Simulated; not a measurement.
# Au7Y6, PBE: a self-consistent calculation at fixed positions

Program: an electronic-structure code (development build), plane waves with its own PAW datasets. The cell is a crystal's, with a point defect. It was generated, and needn't be a real material.

## Input

Lengths are in Å, energies in eV and positions fractional. Keys for the starting density, mixing and convergence are left out.

```yaml
crystal:
  lattice:
    - [6.868319, 4.082757, 2.089827]
    - [-6.760071, 3.87816, 2.123027]
    - [-0.123062, -7.86706, 1.924278]
  atoms:
    - { symbol: Au, position: [0.418621, 0.76717, 0.924587] }
    - { symbol: Au, position: [0.932664, 0.448237, 0.777263] }
    - { symbol: Au, position: [0.761213, 0.918796, 0.450628] }
    - { symbol: Au, position: [0.575741, 0.22889, 0.083981] }
    - { symbol: Au, position: [0.067261, 0.573511, 0.238623] }
    - { symbol: Au, position: [0.243594, 0.074692, 0.565277] }
    - { symbol: Au, position: [0.452313, 0.459784, 0.458154] }
    - { symbol: "Y", position: [0.274967, 0.411892, 0.011896] }
    - { symbol: "Y", position: [0.023304, 0.274389, 0.394717] }
    - { symbol: "Y", position: [0.394985, 0.028455, 0.274774] }
    - { symbol: "Y", position: [0.714521, 0.597655, 0.986074] }
    - { symbol: "Y", position: [0.981643, 0.720678, 0.594103] }
    - { symbol: "Y", position: [0.571956, 0.978211, 0.713363] }
kpoints:
  mp_grid: { grid: [4, 4, 4], shift: [0.5, 0.0, 0.0] }
magnetization:
  spin_polarized: false
scf:
  occupations: { method: fermi_dirac }
  lower_state_search: "off"
hamiltonian:
  pseudopotentials: { kind: paw }
  xc: pbe
basis:
  ecutwfc: 420
```

## Result

- Free energy: -115147.9145 eV per cell, -8857.5319 eV per atom (its zero depends on the PAW datasets)
- Energy extrapolated to zero smearing: -115147.7489 eV per cell
- Valence electrons: 199
- k-points at the start of the run: 32
- Spin: not polarised

Electrons near each atom are the smooth valence density's integral over a sphere (radii in Å: Au 1.40, Y 1.40). The spheres may overlap, only waves up to 11 Å⁻¹ are summed, and the values aren't ionic charges.

| Atom | Electrons |
|---|---|
| Au 1 | 17.87 |
| Au 2 | 17.85 |
| Au 3 | 17.82 |
| Au 4 | 17.88 |
| Au 5 | 17.88 |
| Au 6 | 17.87 |
| Au 7 | 17.81 |
| Y 8 | 8.79 |
| Y 9 | 8.76 |
| Y 10 | 8.79 |
| Y 11 | 8.77 |
| Y 12 | 8.78 |
| Y 13 | 8.80 |

Long-wave Fourier components of the smooth valence density, as its integral over the cell times exp(-iG·r), in electrons:

| h k l | d, Å | Re | Im |
|---|---|---|---|
| 1 0 -1 | 6.920 | -16.2 | 0.96 |
| 1 -1 0 | 6.812 | -20.8 | -3.19 |
| 0 1 -1 | 6.742 | -15.7 | -1.18 |
| 1 0 0 | 5.483 | -13.6 | -7.22 |
| 0 1 0 | 5.474 | -13.5 | -1.37 |
| 0 0 1 | 5.380 | -13.8 | -4.16 |
| 1 1 -1 | 4.327 | -26.9 | -3.99 |
| 1 -1 -1 | 4.261 | -33.1 | 4.28 |
| 1 -1 1 | 4.184 | -36.0 | -3.87 |
| 2 -1 -1 | 3.988 | 18.0 | -0.94 |
| 1 1 -2 | 3.946 | 8.44 | 1.39 |
| 1 -2 1 | 3.886 | 6.52 | 0.56 |
| 2 0 -1 | 3.683 | 25.8 | -3.73 |
| 0 2 -1 | 3.623 | -21.0 | -8.61 |

This state isn't known to be the ground state.
